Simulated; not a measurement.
# NLu3In, PBE: a self-consistent calculation at fixed positions

Program: an electronic-structure code (development build), plane waves with its own PAW datasets. The cell is a known structure type with other elements put in, then strained and with its atoms displaced. It was generated, and needn't be a real material.

## Input

Lengths are in Å, energies in eV and positions fractional. Keys for the starting density, mixing and convergence are left out.

```yaml
crystal:
  lattice:
    - [4.813346, -0.061782, -0.000738]
    - [-0.061782, 4.792278, 0.022175]
    - [-0.000738, 0.022175, 4.543296]
  atoms:
    - { symbol: "N", position: [0.515087, 0.519026, 0.517855] }
    - { symbol: Lu, position: [0.500339, 0.466411, 0.983167] }
    - { symbol: Lu, position: [0.971357, 0.511292, 0.504836] }
    - { symbol: Lu, position: [0.478716, 0.968404, 0.503082] }
    - { symbol: In, position: [0.025901, 0.039242, 0.025698] }
kpoints:
  mp_grid: { grid: [4, 4, 4], shift: [0.0, 0.5, 0.0] }
magnetization:
  spin_polarized: false
scf:
  occupations: { method: fermi_dirac }
  lower_state_search: "off"
hamiltonian:
  pseudopotentials: { kind: paw }
  xc: pbe
basis:
  ecutwfc: 420
```

## Result

- Free energy: -50183.2064 eV per cell, -10036.6413 eV per atom (its zero depends on the PAW datasets)
- Energy extrapolated to zero smearing: -50183.1677 eV per cell
- Valence electrons: 93
- k-points at the start of the run: 32
- Spin: not polarised

Electrons near each atom are the smooth valence density's integral over a sphere (radii in Å: N 1.02, Lu 1.40, In 1.40). The spheres may overlap, only waves up to 11 Å⁻¹ are summed, and the values aren't ionic charges.

| Atom | Electrons |
|---|---|
| N 1 | 4.96 |
| Lu 2 | 23.10 |
| Lu 3 | 23.00 |
| Lu 4 | 23.02 |
| In 5 | 11.60 |

Long-wave Fourier components of the smooth valence density, as its integral over the cell times exp(-iG·r), in electrons:

| h k l | d, Å | Re | Im |
|---|---|---|---|
| 1 0 0 | 4.812 | -15.4 | -0.26 |
| 0 1 0 | 4.791 | -15.3 | -0.78 |
| 0 0 1 | 4.543 | -15.1 | 2.09 |
| 1 -1 0 | 3.440 | -5.98 | -6.50 |
| 1 1 0 | 3.352 | -6.21 | -8.30 |
| 0 1 1 | 3.312 | -5.84 | -14.9 |
| 1 0 -1 | 3.304 | -5.87 | 0.99 |
| 1 0 1 | 3.303 | -6.50 | -5.92 |
| 0 1 -1 | 3.281 | -5.69 | -7.26 |
| 1 -1 -1 | 2.752 | 50.9 | -0.11 |
| 1 -1 1 | 2.733 | 51.7 | 0.20 |
| 1 1 1 | 2.706 | 49.4 | 8.60 |
| 1 1 -1 | 2.689 | 50.3 | 8.10 |
| 2 0 0 | 2.406 | 51.4 | 6.58 |

This state isn't known to be the ground state.
